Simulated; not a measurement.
# B2Ni3Hf, a composed functional: a self-consistent calculation at fixed positions

Program: an electronic-structure code (development build), plane waves with its own PAW datasets. The cell is a known structure type with other elements put in, then strained and with its atoms displaced. It was generated, and needn't be a real material.

## Input

Lengths are in Å, energies in eV and positions fractional. Keys for the starting density, mixing and convergence are left out.

```yaml
crystal:
  lattice:
    - [2.498817, 4.292021, -0.030895]
    - [-2.477277, 4.279585, -0.029556]
    - [-0.00084, -0.021893, 3.098914]
  atoms:
    - { symbol: B, position: [0.332602, 0.331832, 0.987217] }
    - { symbol: B, position: [0.66984, 0.664432, 0.02365] }
    - { symbol: Ni, position: [0.503997, 0.489426, 0.516902] }
    - { symbol: Ni, position: [0.491584, 0.011954, 0.493889] }
    - { symbol: Ni, position: [0.968999, 0.522472, 0.49119] }
    - { symbol: Hf, position: [0.006178, 0.997295, 0.013751] }
kpoints:
  mp_grid: { grid: [4, 4, 6], shift: [0.0, 0.5, 0.0] }
magnetization:
  spin_polarized: false
scf:
  occupations: { method: fermi_dirac }
  lower_state_search: "off"
hamiltonian:
  pseudopotentials: { kind: paw }
  xc:
    exchange: { pbe: { weight: 1.0, kappa: 0.883, mu: 0.1359 } }
    correlation: pbesol
basis:
  ecutwfc: 420
```

## Result

- Free energy: -33358.5141 eV per cell, -5559.7523 eV per atom (its zero depends on the PAW datasets)
- Energy extrapolated to zero smearing: -33358.4331 eV per cell
- Valence electrons: 86
- k-points at the start of the run: 48
- Spin: not polarised

Electrons near each atom are the smooth valence density's integral over a sphere (radii in Å: B 1.15, Ni 1.38, Hf 1.40). The spheres may overlap, only waves up to 11 Å⁻¹ are summed, and the values aren't ionic charges.

| Atom | Electrons |
|---|---|
| B 1 | 2.87 |
| B 2 | 2.96 |
| Ni 3 | 18.30 |
| Ni 4 | 18.32 |
| Ni 5 | 18.34 |
| Hf 6 | 23.83 |

Long-wave Fourier components of the smooth valence density, as its integral over the cell times exp(-iG·r), in electrons:

| h k l | d, Å | Re | Im |
|---|---|---|---|
| 1 0 0 | 4.313 | 3.11 | 1.80 |
| 0 1 0 | 4.294 | 3.47 | 0.32 |
| 1 1 0 | 4.285 | 3.30 | -0.31 |
| 0 0 1 | 3.099 | -21.0 | -1.47 |
| 1 1 -1 | 2.528 | 26.9 | -1.68 |
| 1 0 -1 | 2.526 | 26.5 | 0.16 |
| 0 1 -1 | 2.521 | 25.9 | 2.63 |
| 1 0 1 | 2.508 | 26.8 | -5.42 |
| 0 1 1 | 2.505 | 26.6 | -2.12 |
| 1 1 1 | 2.494 | 26.0 | 0.76 |
| 1 -1 0 | 2.488 | 5.36 | -7.66 |
| 2 1 0 | 2.483 | 4.97 | -3.79 |
| 1 2 0 | 2.472 | 4.66 | -1.23 |
| 2 0 0 | 2.156 | 44.8 | 3.86 |

This state isn't known to be the ground state.
